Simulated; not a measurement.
# Ir2Si2Ba, a composed functional: a self-consistent calculation at fixed positions

Program: an electronic-structure code (development build), plane waves with its own PAW datasets. The cell is a known structure type with other elements put in, then strained and with its atoms displaced. It was generated, and needn't be a real material.

## Input

Lengths are in Å, energies in eV and positions fractional. Keys for the starting density, mixing and convergence are left out.

```yaml
crystal:
  lattice:
    - [-0.017601, 4.378775, -0.03749]
    - [4.484922, -0.017601, -0.055937]
    - [2.314737, 2.234926, -6.042402]
  atoms:
    - { symbol: Ir, position: [0.71458, 0.240576, 0.516177] }
    - { symbol: Ir, position: [0.305465, 0.730912, 0.45592] }
    - { symbol: Si, position: [0.367392, 0.363232, 0.231681] }
    - { symbol: Si, position: [0.664969, 0.648169, 0.756807] }
    - { symbol: Ba, position: [0.010682, 0.010845, 0.985192] }
kpoints:
  mp_grid: { grid: [5, 4, 3], shift: [0.0, 0.0, 0.0] }
magnetization:
  spin_polarized: false
scf:
  occupations: { method: fermi_dirac }
  lower_state_search: "off"
hamiltonian:
  pseudopotentials: { kind: paw }
  xc:
    exchange: { pbe: { weight: 1.0, kappa: 1.186, mu: 0.129 } }
    correlation: lyp
basis:
  ecutwfc: 420
```

## Result

- Free energy: -30663.4567 eV per cell, -6132.6913 eV per atom (its zero depends on the PAW datasets)
- Energy extrapolated to zero smearing: -30663.4044 eV per cell
- Valence electrons: 52
- k-points at the start of the run: 31
- Spin: not polarised

Electrons near each atom are the smooth valence density's integral over a sphere (radii in Å: Ir 1.40, Si 1.40, Ba 1.40). The spheres may overlap, only waves up to 11 Å⁻¹ are summed, and the values aren't ionic charges.

| Atom | Electrons |
|---|---|
| Ir 1 | 15.67 |
| Ir 2 | 15.67 |
| Si 3 | 3.15 |
| Si 4 | 3.11 |
| Ba 5 | 7.39 |

Long-wave Fourier components of the smooth valence density, as its integral over the cell times exp(-iG·r), in electrons:

| h k l | d, Å | Re | Im |
|---|---|---|---|
| 0 0 1 | 5.994 | -21.2 | -1.85 |
| 0 1 1 | 4.236 | 7.67 | 1.12 |
| 0 1 0 | 4.164 | 2.19 | -0.35 |
| 1 0 1 | 4.136 | 4.40 | 0.43 |
| 1 0 0 | 4.089 | -4.12 | 0.33 |
| 1 -1 0 | 3.146 | -13.4 | 2.86 |
| 1 1 1 | 3.119 | -14.6 | -2.76 |
| 0 1 2 | 3.022 | -3.28 | -1.67 |
| 0 0 2 | 2.997 | 19.2 | 3.66 |
| 1 0 2 | 2.978 | 6.06 | 0.59 |
| 0 1 -1 | 2.945 | 1.50 | -0.64 |
| 1 0 -1 | 2.926 | 13.4 | -2.04 |
| 1 1 2 | 2.803 | 21.6 | 3.80 |
| 1 -1 -1 | 2.792 | 18.6 | -4.12 |

This state isn't known to be the ground state.
